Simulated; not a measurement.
# TlS2Cr, a composed functional: a self-consistent calculation at fixed positions

Program: an electronic-structure code (development build), plane waves with its own PAW datasets. The cell is strained, with displaced atoms. It was generated, and needn't be a real material.

## Input

Lengths are in Å, energies in eV and positions fractional. Keys for the starting density, mixing and convergence are left out.

```yaml
crystal:
  lattice:
    - [3.543365, 0.105627, 0.071543]
    - [-1.680207, 3.126066, -0.06512]
    - [-1.593439, 0.936824, 7.329459]
  atoms:
    - { symbol: Tl, position: [0.184896, 0.842427, 0.506986], spin: 0.0 }
    - { symbol: S, position: [0.406025, 0.609701, 0.171955], spin: 0.0 }
    - { symbol: Cr, position: [0.007486, 0.982669, 0.999443], spin: 3.0 }
    - { symbol: S, position: [0.614318, 0.397226, 0.828317], spin: 0.0 }
kpoints:
  mp_grid: { grid: [3, 3, 1], shift: [0, 0, 0] }
magnetization:
  spin_polarized: true
scf:
  occupations: { method: fermi_dirac, width: 0.0442 }
hamiltonian:
  pseudopotentials: { kind: paw }
  xc:
    exchange: pbe
    correlation: pbe
    exx: { coeff: 0.259, omega: 0.131 }
basis:
  ecutwfc: 420
```

## Result

The hybrid ran on the mesh above. Its free energy and density were then corrected to a 6×6×3 mesh, by adding the change that a PBE run showed between the two meshes.

- Free energy: -16632.7206 eV per cell, -4158.1802 eV per atom (its zero depends on the PAW datasets)
- Valence electrons: 39
- k-points at the start of the run: 5
- Spin: collinear
- Total spin moment of the cell: about 3.0 μB

Electrons near each atom are the smooth valence density's integral over a sphere (radii in Å: Tl 1.40, S 1.32, Cr 1.40). The spheres may overlap, only waves up to 11 Å⁻¹ are summed, and the values aren't ionic charges. The spin moments are the program's own, from other spheres that don't overlap.

| Atom | Electrons | Spin moment, μB |
|---|---|---|
| Tl 1 | 11.16 | -0.01 |
| S 2 | 5.41 | -0.11 |
| Cr 3 | 13.27 | 2.88 |
| S 4 | 5.43 | -0.09 |

Long-wave Fourier components of the smooth valence density, as its integral over the cell times exp(-iG·r), in electrons:

| h k l | d, Å | Re | Im |
|---|---|---|---|
| 0 0 1 | 7.369 | 6.46 | 0.54 |
| 0 0 2 | 3.685 | 14.7 | -0.65 |
| 0 1 0 | 3.151 | 8.98 | 7.25 |
| 1 0 0 | 3.150 | 7.90 | -6.85 |
| 0 1 1 | 3.034 | 6.19 | -4.68 |
| 1 0 -1 | 3.026 | 7.19 | 5.77 |
| 1 -1 -1 | 2.969 | 8.75 | 4.59 |
| 1 -1 0 | 2.942 | 6.62 | -7.18 |
| 1 0 1 | 2.782 | 2.36 | 5.86 |
| 0 1 -1 | 2.777 | 1.32 | -4.44 |
| 1 -1 -2 | 2.598 | 1.84 | -6.41 |
| 0 1 2 | 2.554 | 15.4 | 5.40 |
| 1 0 -2 | 2.545 | 14.5 | -5.70 |
| 1 -1 1 | 2.544 | 15.1 | 3.23 |

This state isn't known to be the ground state.
